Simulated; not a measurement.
# O8Ag6As2, r2SCAN: a self-consistent calculation at fixed positions

Program: an electronic-structure code (development build), plane waves with its own PAW datasets. The cell is a slab in vacuum. It was generated, and needn't be a real material.

## Input

Lengths are in Å, energies in eV and positions fractional. Keys for the starting density, mixing and convergence are left out.

```yaml
crystal:
  lattice:
    - [6.178919, 0.0, 0.0]
    - [0.080625, -5.964921, 0.0]
    - [0.0, 0.0, 22.26765086]
  atoms:
    - { symbol: O, position: [0.35378, 0.321573, 0.57191717] }
    - { symbol: O, position: [0.835725, 0.120977, 0.51887959] }
    - { symbol: O, position: [0.640211, 0.33621, 0.38571385] }
    - { symbol: O, position: [0.151868, 0.131737, 0.43455149] }
    - { symbol: O, position: [0.349639, 0.631246, 0.38171966] }
    - { symbol: O, position: [0.844263, 0.837706, 0.43754754] }
    - { symbol: O, position: [0.645389, 0.617976, 0.57575545] }
    - { symbol: O, position: [0.148872, 0.837207, 0.51794011] }
    - { symbol: Ag, position: [0.503083, 0.976589, 0.54789013] }
    - { symbol: Ag, position: [0.741034, 0.482608, 0.47616263] }
    - { symbol: Ag, position: [0.483514, 0.990393, 0.40825331] }
    - { symbol: Ag, position: [0.241605, 0.477075, 0.47938691] }
    - { symbol: Ag, position: [0.981054, 0.224898, 0.61660632] }
    - { symbol: Ag, position: [0.988079, 0.70777, 0.61828035] }
    - { symbol: As, position: [0.998736, 0.991462, 0.47744848] }
    - { symbol: As, position: [0.501989, 0.456782, 0.61528751] }
kpoints:
  mp_grid: { grid: [3, 3, 1], shift: [0.5, 0.5, 0.0] }
magnetization:
  spin_polarized: false
scf:
  occupations: { method: fermi_dirac, width: 0.0541 }
  lower_state_search: "off"
hamiltonian:
  pseudopotentials: { kind: paw }
  xc: r2scan
efield:
  axis: 3
  dipole_correction: true
basis:
  ecutwfc: 500
```

## Result

- Free energy: -59879.2993 eV per cell, -3742.4562 eV per atom (its zero depends on the PAW datasets)
- Energy extrapolated to zero smearing: -59879.2369 eV per cell
- Valence electrons: 192
- k-points at the start of the run: 5
- Spin: not polarised

Electrons near each atom are the smooth valence density's integral over a sphere (radii in Å: O 0.95, Ag 1.40, As 1.40). The spheres may overlap, only waves up to 11 Å⁻¹ are summed, and the values aren't ionic charges.

| Atom | Electrons |
|---|---|
| O 1 | 5.90 |
| O 2 | 5.95 |
| O 3 | 5.25 |
| O 4 | 5.87 |
| O 5 | 5.22 |
| O 6 | 5.84 |
| O 7 | 5.87 |
| O 8 | 5.91 |
| Ag 9 | 17.86 |
| Ag 10 | 17.85 |
| Ag 11 | 17.71 |
| Ag 12 | 17.85 |
| Ag 13 | 17.83 |
| Ag 14 | 17.83 |
| As 15 | 18.63 |
| As 16 | 16.21 |

Long-wave Fourier components of the smooth valence density, as the integral over the cell of the density times exp(-iG·r), in electrons:

| h k l | d, Å | Re | Im |
|---|---|---|---|
| 0 0 1 | 22.268 | -167 | 17.1 |
| 0 0 2 | 11.134 | 105 | -22.1 |
| 0 0 3 | 7.423 | -34.0 | 11.1 |
| 1 0 0 | 6.178 | -1.05 | 2.31 |
| 0 1 0 | 5.965 | -1.04 | -4.34 |
| 1 0 1 | 5.953 | -2.14 | 14.2 |
| 1 0 -1 | 5.953 | 4.69 | -17.6 |
| 0 1 1 | 5.762 | 0.70 | -7.64 |
| 0 1 -1 | 5.762 | -3.28 | 14.6 |
| 0 0 4 | 5.567 | -15.7 | 9.75 |
| 1 0 2 | 5.402 | 3.99 | -19.9 |
| 1 0 -2 | 5.402 | -5.84 | 20.4 |
| 0 1 2 | 5.258 | 3.41 | 14.5 |
| 0 1 -2 | 5.258 | 8.93 | -17.4 |

This state isn't known to be the ground state.
